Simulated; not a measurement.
# HoO6ReBa2Br4Be2, a composed functional: a self-consistent calculation at fixed positions

Program: an electronic-structure code (development build), plane waves with its own PAW datasets. The cell is a stack of two films. It was generated, and needn't be a real material.

## Input

Lengths are in Å, energies in eV and positions fractional. Keys for the starting density, mixing and convergence are left out.

```yaml
crystal:
  lattice:
    - [6.348188, 0.080992, 0.059067]
    - [2.647208, -5.179664, -0.057556]
    - [0.101308, 0.174146, 11.020356]
  atoms:
    - { symbol: Ho, position: [0.774935, 0.778995, 0.04487] }
    - { symbol: O, position: [0.771483, 0.269131, 0.381603] }
    - { symbol: O, position: [0.273288, 0.778071, 0.377234] }
    - { symbol: O, position: [0.114853, 0.600097, 0.155204] }
    - { symbol: O, position: [0.616235, 0.072248, 0.160797] }
    - { symbol: O, position: [0.607858, 0.605739, 0.165203] }
    - { symbol: O, position: [0.259276, 0.294004, 0.382362] }
    - { symbol: Re, position: [0.438913, 0.441157, 0.269522] }
    - { symbol: Ba, position: [0.760737, 0.776687, 0.375982] }
    - { symbol: Ba, position: [0.101019, 0.118351, 0.166307] }
    - { symbol: Br, position: [0.076512, 0.066174, 0.540452] }
    - { symbol: Br, position: [0.67018, 0.756031, 0.688249] }
    - { symbol: Br, position: [0.881102, 0.165698, 0.910331] }
    - { symbol: Br, position: [0.311398, 0.45832, 0.809257] }
    - { symbol: Be, position: [0.588434, 0.059741, 0.853078] }
    - { symbol: Be, position: [0.572308, 0.580862, 0.8554] }
kpoints:
  mp_grid: { grid: [3, 4, 2], shift: [0.5, 0.0, 0.0] }
magnetization:
  spin_polarized: false
scf:
  occupations: { method: gaussian, width: 0.0411 }
  lower_state_search: "off"
hamiltonian:
  pseudopotentials: { kind: paw }
  xc: { exchange: slater, correlation: pbe }
basis:
  ecutwfc: 420
```

## Result

- Free energy: -47043.4926 eV per cell, -2940.2183 eV per atom (its zero depends on the PAW datasets)
- Energy extrapolated to zero smearing: -47043.4573 eV per cell
- Valence electrons: 124
- k-points at the start of the run: 14
- Spin: not polarised

Electrons near each atom are the smooth valence density's integral over a sphere (radii in Å: Ho 1.40, O 0.95, Re 1.40, Ba 1.40, Br 1.40, Be 1.31). The spheres may overlap, only waves up to 11 Å⁻¹ are summed, and the values aren't ionic charges.

| Atom | Electrons |
|---|---|
| Ho 1 | 19.31 |
| O 2 | 5.35 |
| O 3 | 5.39 |
| O 4 | 5.46 |
| O 5 | 5.57 |
| O 6 | 5.53 |
| O 7 | 5.37 |
| Re 8 | 13.24 |
| Ba 9 | 7.27 |
| Ba 10 | 7.30 |
| Br 11 | 5.84 |
| Br 12 | 6.00 |
| Br 13 | 6.07 |
| Br 14 | 6.07 |
| Be 15 | 1.70 |
| Be 16 | 1.72 |

Long-wave Fourier components of the smooth valence density, as its integral over the cell times exp(-iG·r), in electrons:

| h k l | d, Å | Re | Im |
|---|---|---|---|
| 0 0 1 | 11.015 | 13.3 | -40.8 |
| 1 0 0 | 5.688 | -5.30 | 16.2 |
| 0 0 2 | 5.507 | -7.30 | 0.19 |
| 0 1 0 | 5.211 | -4.15 | 11.4 |
| 1 1 0 | 5.145 | -5.67 | 9.98 |
| 1 0 1 | 5.118 | 1.16 | 25.3 |
| 1 0 -1 | 4.992 | 2.81 | 12.1 |
| 0 1 -1 | 4.769 | 0.10 | 5.52 |
| 1 1 -1 | 4.668 | -21.3 | 12.1 |
| 1 1 1 | 4.656 | -6.33 | 6.64 |
| 0 1 1 | 4.654 | 1.30 | 20.0 |
| 1 0 2 | 4.019 | 28.9 | 11.8 |
| 1 0 -2 | 3.897 | 8.19 | 19.9 |
| 0 1 -2 | 3.846 | 2.20 | 17.3 |

This state isn't known to be the ground state.
